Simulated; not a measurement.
# Re2Ti2O6, PBEsol: a self-consistent calculation at fixed positions

Program: an electronic-structure code (development build), plane waves with its own PAW datasets. The cell is a known structure type with other elements put in, at an estimated volume. It was generated, and needn't be a real material.

## Input

Lengths are in Å, energies in eV and positions fractional. Keys for the starting density, mixing and convergence are left out.

```yaml
crystal:
  lattice:
    - [2.604013, 4.510278, 0.0]
    - [-2.604013, 4.510278, 0.0]
    - [0.0, -3.006852, 4.824949]
  atoms:
    - { symbol: Re, position: [0.36002, 0.36002, 0.08006] }
    - { symbol: Re, position: [0.63998, 0.63998, 0.91994] }
    - { symbol: Ti, position: [0.14758, 0.14758, 0.44274] }
    - { symbol: Ti, position: [0.85242, 0.85242, 0.55726] }
    - { symbol: O, position: [0.56283, 0.95603, 0.73179] }
    - { symbol: O, position: [0.21293, 0.56283, 0.73179] }
    - { symbol: O, position: [0.95603, 0.21293, 0.73179] }
    - { symbol: O, position: [0.43717, 0.04397, 0.26821] }
    - { symbol: O, position: [0.78707, 0.43717, 0.26821] }
    - { symbol: O, position: [0.04397, 0.78707, 0.26821] }
kpoints:
  mp_grid: { grid: [4, 4, 4], shift: [0.0, 0.0, 0.5] }
magnetization:
  spin_polarized: false
scf:
  occupations: { method: fermi_dirac }
  lower_state_search: "off"
hamiltonian:
  pseudopotentials: { kind: paw }
  xc: pbesol
basis:
  ecutwfc: 420
```

## Result

- Free energy: -29787.9910 eV per cell, -2978.7991 eV per atom (its zero depends on the PAW datasets)
- Energy extrapolated to zero smearing: -29787.7947 eV per cell
- Valence electrons: 90
- k-points at the start of the run: 12
- Spin: not polarised

Electrons near each atom are the smooth valence density's integral over a sphere (radii in Å: Re 1.40, Ti 1.40, O 0.95). The spheres may overlap, only waves up to 11 Å⁻¹ are summed, and the values aren't ionic charges.

| Atom | Electrons |
|---|---|
| Re 1 | 13.47 |
| Re 2 | 13.47 |
| Ti 3 | 11.92 |
| Ti 4 | 11.92 |
| O 5 | 5.71 |
| O 6 | 5.71 |
| O 7 | 5.71 |
| O 8 | 5.71 |
| O 9 | 5.71 |
| O 10 | 5.71 |

Long-wave Fourier components of the smooth valence density, as its integral over the cell times exp(-iG·r), in electrons:

| h k l | d, Å | Re | Im |
|---|---|---|---|
| 0 0 1 | 4.825 | -1.25 | 0.00 |
| 0 1 0 | 4.306 | -0.22 | 0.00 |
| 1 0 0 | 4.306 | -0.22 | 0.00 |
| 1 1 -1 | 4.306 | -0.22 | 0.00 |
| 0 1 -1 | 3.828 | -11.9 | 0.00 |
| 1 0 -1 | 3.828 | -11.9 | 0.00 |
| 1 1 0 | 3.828 | -11.9 | 0.00 |
| 1 1 -2 | 2.822 | -23.4 | 0.00 |
| 0 1 1 | 2.822 | -23.4 | 0.00 |
| 1 0 1 | 2.822 | -23.4 | 0.00 |
| 1 -1 0 | 2.604 | 15.5 | 0.00 |
| 1 2 -1 | 2.604 | 15.5 | 0.00 |
| 2 1 -1 | 2.604 | 15.5 | 0.00 |
| 0 1 -2 | 2.436 | 1.53 | 0.00 |

This state isn't known to be the ground state.
